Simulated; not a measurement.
# N8, HSE06: a self-consistent calculation at fixed positions

Program: an electronic-structure code (development build), plane waves with its own PAW datasets. The cell is strained, with displaced atoms. It was generated, and needn't be a real material.

## Input

Lengths are in Å, energies in eV and positions fractional. Keys for the starting density, mixing and convergence are left out.

```yaml
crystal:
  lattice:
    - [5.63238482, 0.00124404, 0.13197806]
    - [0.00124404, 5.87859765, 0.08796842]
    - [0.13197806, 0.08796842, 5.51556998]
  atoms:
    - { symbol: "N", position: [0.05063581, 0.05349829, 0.05390386] }
    - { symbol: "N", position: [0.45055496, 0.94468666, 0.5544261] }
    - { symbol: "N", position: [0.55103546, 0.44929611, 0.94855575] }
    - { symbol: "N", position: [0.94780847, 0.55114405, 0.44667257] }
    - { symbol: "N", position: [0.9474091, 0.94745409, 0.94536568] }
    - { symbol: "N", position: [0.55847732, 0.05506112, 0.44604456] }
    - { symbol: "N", position: [0.44578398, 0.55149408, 0.05430444] }
    - { symbol: "N", position: [0.04927482, 0.44221235, 0.55118914] }
kpoints:
  mp_grid: { grid: [2, 2, 3], shift: [0, 0, 0] }
magnetization:
  spin_polarized: false
scf:
  occupations: { method: fermi_dirac }
hamiltonian:
  pseudopotentials: { kind: paw }
  xc: hse06
basis:
  ecutwfc: 420
```

## Result

The hybrid ran on the mesh above. Its free energy and density were then corrected to a 3×3×3 mesh, by adding the change that a PBE run showed between the two meshes.

- Free energy: -3069.9181 eV per cell, -383.7398 eV per atom (its zero depends on the PAW datasets)
- Valence electrons: 40
- k-points at the start of the run: 8
- Spin: not polarised

Electrons near each atom are the smooth valence density's integral over a sphere (radii in Å: N 1.02). The spheres may overlap, only waves up to 11 Å⁻¹ are summed, and the values aren't ionic charges.

| Atom | Electrons |
|---|---|
| N 1 | 5.66 |
| N 2 | 5.76 |
| N 3 | 5.86 |
| N 4 | 5.78 |
| N 5 | 5.66 |
| N 6 | 5.76 |
| N 7 | 5.86 |
| N 8 | 5.78 |

Long-wave Fourier components of the smooth valence density, as its integral over the cell times exp(-iG·r), in electrons:

| h k l | d, Å | Re | Im |
|---|---|---|---|
| 0 1 0 | 5.876 | -0.06 | -0.17 |
| 1 0 0 | 5.628 | 0.08 | 0.28 |
| 0 0 1 | 5.509 | -0.01 | -0.10 |
| 0 1 1 | 4.082 | -0.11 | 0.29 |
| 1 -1 0 | 4.066 | 0.04 | 0.45 |
| 1 1 0 | 4.063 | 0.17 | 0.01 |
| 1 0 1 | 4.033 | -0.11 | -0.29 |
| 0 1 -1 | 3.958 | 0.06 | -0.02 |
| 1 0 -1 | 3.847 | -0.11 | -0.26 |
| 1 1 1 | 3.360 | 23.8 | 0.06 |
| 1 -1 1 | 3.292 | 23.4 | -0.12 |
| 1 -1 -1 | 3.252 | 23.2 | -0.18 |
| 1 1 -1 | 3.187 | 22.7 | 0.17 |
| 0 2 0 | 2.938 | 19.7 | 0.16 |

This state isn't known to be the ground state.
